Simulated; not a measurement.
# Al2O8P2, PBE: a self-consistent calculation at fixed positions

Program: an electronic-structure code (development build), plane waves with its own PAW datasets. The cell is strained, with displaced atoms. It was generated, and needn't be a real material.

## Input

Lengths are in Å, energies in eV and positions fractional. Keys for the starting density, mixing and convergence are left out.

```yaml
crystal:
  lattice:
    - [3.395352, 3.580755, 0.038354]
    - [3.411201, -3.596609, -0.000389]
    - [-0.037508, -0.038287, -6.880321]
  atoms:
    - { symbol: Al, position: [0.194135, 0.800823, 0.754109] }
    - { symbol: Al, position: [0.805854, 0.200659, 0.24766] }
    - { symbol: O, position: [0.246556, 0.12505, 0.840682] }
    - { symbol: O, position: [0.756064, 0.870307, 0.332167] }
    - { symbol: O, position: [0.126712, 0.242047, 0.167106] }
    - { symbol: O, position: [0.862449, 0.753779, 0.661352] }
    - { symbol: P, position: [0.303448, 0.29459, 0.998008] }
    - { symbol: P, position: [0.707981, 0.702214, 0.501362] }
    - { symbol: O, position: [0.587486, 0.269828, 0.060336] }
    - { symbol: O, position: [0.407661, 0.730761, 0.557827] }
    - { symbol: O, position: [0.262626, 0.58197, 0.948349] }
    - { symbol: O, position: [0.735098, 0.410348, 0.443629] }
kpoints:
  mp_grid: { grid: [4, 4, 3], shift: [0.5, 0.5, 0.0] }
magnetization:
  spin_polarized: false
scf:
  occupations: { method: fermi_dirac }
  lower_state_search: "off"
hamiltonian:
  pseudopotentials: { kind: paw }
  xc: pbe
basis:
  ecutwfc: 420
```

## Result

- Free energy: -7134.7474 eV per cell, -594.5623 eV per atom (its zero depends on the PAW datasets)
- Energy extrapolated to zero smearing: -7134.7474 eV per cell
- Valence electrons: 64
- k-points at the start of the run: 24
- Spin: not polarised

Electrons near each atom are the smooth valence density's integral over a sphere (radii in Å: Al 1.40, O 0.95, P 1.39). The spheres may overlap, only waves up to 11 Å⁻¹ are summed, and the values aren't ionic charges.

| Atom | Electrons |
|---|---|
| Al 1 | 4.36 |
| Al 2 | 4.73 |
| O 3 | 6.19 |
| O 4 | 6.10 |
| O 5 | 6.09 |
| O 6 | 6.23 |
| P 7 | 11.65 |
| P 8 | 11.52 |
| O 9 | 6.09 |
| O 10 | 5.98 |
| O 11 | 6.05 |
| O 12 | 6.03 |

Long-wave Fourier components of the smooth valence density, as the integral over the cell of the density times exp(-iG·r), in electrons:

| h k l | d, Å | Re | Im |
|---|---|---|---|
| 0 0 1 | 6.880 | 0.14 | -0.51 |
| 0 1 0 | 4.950 | -3.71 | -0.14 |
| 1 0 0 | 4.927 | -3.44 | 0.14 |
| 1 0 -1 | 4.036 | -9.75 | -18.3 |
| 0 1 -1 | 4.019 | 10.1 | -18.4 |
| 0 1 1 | 4.017 | -9.72 | -18.5 |
| 1 0 1 | 3.977 | 9.40 | -18.8 |
| 1 -1 0 | 3.588 | 9.24 | -0.18 |
| 0 0 2 | 3.440 | 8.24 | -0.44 |
| 1 1 0 | 3.403 | -3.72 | -0.05 |
| 1 -1 -1 | 3.196 | -5.20 | -0.08 |
| 1 -1 1 | 3.167 | 5.47 | -0.18 |
| 1 1 -1 | 3.064 | -0.27 | 8.90 |
| 1 1 1 | 3.037 | 0.09 | 8.25 |

This state isn't known to be the ground state.
